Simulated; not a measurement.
# Co2Ge2Tb2, r2SCAN: a self-consistent calculation at fixed positions

Program: an electronic-structure code (development build), plane waves with its own PAW datasets. The cell is a known structure type with other elements put in, at an estimated volume. It was generated, and needn't be a real material.

## Input

Lengths are in Å, energies in eV and positions fractional. Keys for the starting density, mixing and convergence are left out.

```yaml
crystal:
  lattice:
    - [4.089027, 0.0, 0.0]
    - [0.0, 4.089027, 0.0]
    - [0.0, 0.0, 6.756898]
  atoms:
    - { symbol: Co, position: [0.0, 0.0, 0.0] }
    - { symbol: Co, position: [0.5, 0.5, 0.0] }
    - { symbol: Ge, position: [0.0, 0.5, 0.83] }
    - { symbol: Ge, position: [0.5, 0.0, 0.17] }
    - { symbol: Tb, position: [0.0, 0.5, 0.33] }
    - { symbol: Tb, position: [0.5, 0.0, 0.67] }
kpoints:
  mp_grid: { grid: [5, 5, 3], shift: [0.5, 0.5, 0.5] }
magnetization:
  spin_polarized: false
scf:
  occupations: { method: fermi_dirac }
  lower_state_search: standard
hamiltonian:
  pseudopotentials: { kind: paw }
  xc: r2scan
basis:
  ecutwfc: 500
```

## Result

- Free energy: -38774.5463 eV per cell, -6462.4244 eV per atom (its zero depends on the PAW datasets)
- Energy extrapolated to zero smearing: -38774.3703 eV per cell
- Valence electrons: 100
- k-points at the start of the run: 38 (the crystal's symmetry wasn't imposed)
- Spin: not polarised

Electrons near each atom are the smooth valence density's integral over a sphere (radii in Å: Co 1.39, Ge 1.40, Tb 1.40). The spheres may overlap, only waves up to 11 Å⁻¹ are summed, and the values aren't ionic charges.

| Atom | Electrons |
|---|---|
| Co 1 | 16.92 |
| Co 2 | 16.92 |
| Ge 3 | 13.34 |
| Ge 4 | 13.34 |
| Tb 5 | 16.82 |
| Tb 6 | 16.82 |

Long-wave Fourier components of the smooth valence density, as the integral over the cell of the density times exp(-iG·r), in electrons:

| h k l | d, Å | Re | Im |
|---|---|---|---|
| 0 0 1 | 6.757 | 28.1 | 0.00 |
| 0 1 1 | 3.498 | 0.01 | 4.12 |
| 0 1 -1 | 3.498 | 0.01 | -4.12 |
| 1 0 1 | 3.498 | 0.01 | -4.12 |
| 1 0 -1 | 3.498 | 0.01 | 4.12 |
| 0 0 2 | 3.378 | 1.79 | 0.00 |
| 1 1 0 | 2.891 | -16.6 | 0.00 |
| 1 -1 0 | 2.891 | -16.6 | 0.00 |
| 1 1 1 | 2.658 | 25.1 | 0.00 |
| 1 1 -1 | 2.658 | 25.1 | 0.00 |
| 1 -1 1 | 2.658 | 25.1 | 0.00 |
| 1 -1 -1 | 2.658 | 25.1 | 0.00 |
| 0 1 2 | 2.604 | 0.00 | -32.3 |
| 0 1 -2 | 2.604 | 0.00 | 32.3 |

This state isn't known to be the ground state. Spin polarisation was switched off, and a magnetic state may lie much lower.
